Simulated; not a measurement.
# OsTi, HSE06: a self-consistent calculation at fixed positions

Program: an electronic-structure code (development build), plane waves with its own PAW datasets. The cell matches entry 1537945 of the Crystallography Open Database, at 0.989 times its volume per atom.

## Input

Lengths are in Å, energies in eV and positions fractional. Keys for the starting density, mixing and convergence are left out.

```yaml
crystal:
  lattice:
    - [3.06870096, 0.0, 0.0]
    - [0.0, 3.06870096, 0.0]
    - [0.0, 0.0, 3.06870096]
  atoms:
    - { symbol: Os, position: [0.0, 0.0, 0.0], spin: 2.0 }
    - { symbol: Ti, position: [0.5, 0.5, 0.5], spin: 1.0 }
kpoints:
  mp_grid: { grid: [4, 4, 4], shift: [0, 0, 0] }
magnetization:
  spin_polarized: true
scf:
  occupations: { method: fermi_dirac }
hamiltonian:
  pseudopotentials: { kind: paw }
  xc: hse06
basis:
  ecutwfc: 420
```

## Result

The hybrid ran on the mesh above. Its free energy and density were then corrected to a 6×6×6 mesh, by adding the change that a PBE run showed between the two meshes.

- Free energy: -13886.7201 eV per cell, -6943.3600 eV per atom (its zero depends on the PAW datasets)
- Valence electrons: 28
- k-points at the start of the run: 10
- Spin: collinear, with every site's spin moment under 0.01 μB

Electrons near each atom are the smooth valence density's integral over a sphere (radii in Å: Os 1.40, Ti 1.40). The spheres may overlap, only waves up to 11 Å⁻¹ are summed, and the values aren't ionic charges.

| Atom | Electrons |
|---|---|
| Os 1 | 15.05 |
| Ti 2 | 11.31 |

Long-wave Fourier components of the smooth valence density, as its integral over the cell times exp(-iG·r), in electrons:

| h k l | d, Å | Re | Im |
|---|---|---|---|
| 0 0 1 | 3.069 | 1.94 | 0.00 |
| 0 1 0 | 3.069 | 1.94 | 0.00 |
| 1 0 0 | 3.069 | 1.94 | 0.00 |
| 0 1 1 | 2.170 | 11.0 | 0.00 |
| 0 1 -1 | 2.170 | 11.0 | 0.00 |
| 1 0 1 | 2.170 | 11.0 | 0.00 |
| 1 0 -1 | 2.170 | 11.0 | 0.00 |
| 1 1 0 | 2.170 | 11.0 | 0.00 |
| 1 -1 0 | 2.170 | 11.0 | 0.00 |
| 1 1 1 | 1.772 | -0.08 | 0.00 |
| 1 1 -1 | 1.772 | -0.08 | 0.00 |
| 1 -1 1 | 1.772 | -0.08 | 0.00 |
| 1 -1 -1 | 1.772 | -0.08 | 0.00 |
| 0 0 2 | 1.534 | 5.73 | 0.00 |

This state isn't known to be the ground state.
